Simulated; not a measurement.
# In3Au3Tm3, LDA: a self-consistent calculation at fixed positions

Program: an electronic-structure code (development build), plane waves with its own PAW datasets. The cell is a known structure type with other elements put in, at an estimated volume. It was generated, and needn't be a real material.

## Input

Lengths are in Å, energies in eV and positions fractional. Keys for the starting density, mixing and convergence are left out.

```yaml
crystal:
  lattice:
    - [7.61599, 0.0, 0.0]
    - [-3.807995, 6.595641, 0.0]
    - [0.0, 0.0, 3.956848]
  atoms:
    - { symbol: In, position: [0.245, 0.0, 0.0] }
    - { symbol: In, position: [0.755, 0.755, 0.0] }
    - { symbol: In, position: [0.0, 0.245, 0.0] }
    - { symbol: Au, position: [0.0, 0.0, 0.5] }
    - { symbol: Au, position: [0.3333, 0.6667, 0.0] }
    - { symbol: Au, position: [0.6667, 0.3333, 0.0] }
    - { symbol: Tm, position: [0.585, 0.0, 0.5] }
    - { symbol: Tm, position: [0.415, 0.415, 0.5] }
    - { symbol: Tm, position: [0.0, 0.585, 0.5] }
kpoints:
  mp_grid: { grid: [3, 3, 5], shift: [0.0, 0.0, 0.0] }
magnetization:
  spin_polarized: false
scf:
  occupations: { method: fermi_dirac }
  lower_state_search: "off"
hamiltonian:
  pseudopotentials: { kind: paw }
  xc: lda
basis:
  ecutwfc: 420
```

## Result

- Free energy: -93019.8553 eV per cell, -10335.5395 eV per atom (its zero depends on the PAW datasets)
- Energy extrapolated to zero smearing: -93019.2594 eV per cell
- Valence electrons: 165
- k-points at the start of the run: 12
- Spin: not polarised

Electrons near each atom are the smooth valence density's integral over a sphere (radii in Å: In 1.40, Au 1.40, Tm 1.40). The spheres may overlap, only waves up to 11 Å⁻¹ are summed, and the values aren't ionic charges.

| Atom | Electrons |
|---|---|
| In 1 | 11.61 |
| In 2 | 11.62 |
| In 3 | 11.61 |
| Au 4 | 18.09 |
| Au 5 | 17.95 |
| Au 6 | 17.95 |
| Tm 7 | 20.87 |
| Tm 8 | 20.87 |
| Tm 9 | 20.87 |

Long-wave Fourier components of the smooth valence density, as its integral over the cell times exp(-iG·r), in electrons:

| h k l | d, Å | Re | Im |
|---|---|---|---|
| 1 0 0 | 6.596 | -2.94 | 0.00 |
| 0 1 0 | 6.596 | -2.94 | 0.00 |
| 1 -1 0 | 6.596 | -2.96 | 0.00 |
| 0 0 1 | 3.957 | -12.0 | 0.00 |
| 1 1 0 | 3.808 | 11.3 | 16.1 |
| 2 -1 0 | 3.808 | 11.3 | -16.1 |
| 1 -2 0 | 3.808 | 11.3 | 16.1 |
| 0 1 1 | 3.393 | -4.85 | 0.00 |
| 0 1 -1 | 3.393 | -4.85 | 0.00 |
| 1 0 1 | 3.393 | -4.85 | 0.00 |
| 1 0 -1 | 3.393 | -4.85 | 0.00 |
| 1 -1 1 | 3.393 | -4.86 | 0.00 |
| 1 -1 -1 | 3.393 | -4.86 | 0.00 |
| 2 0 0 | 3.298 | 24.4 | 0.00 |

This state isn't known to be the ground state.
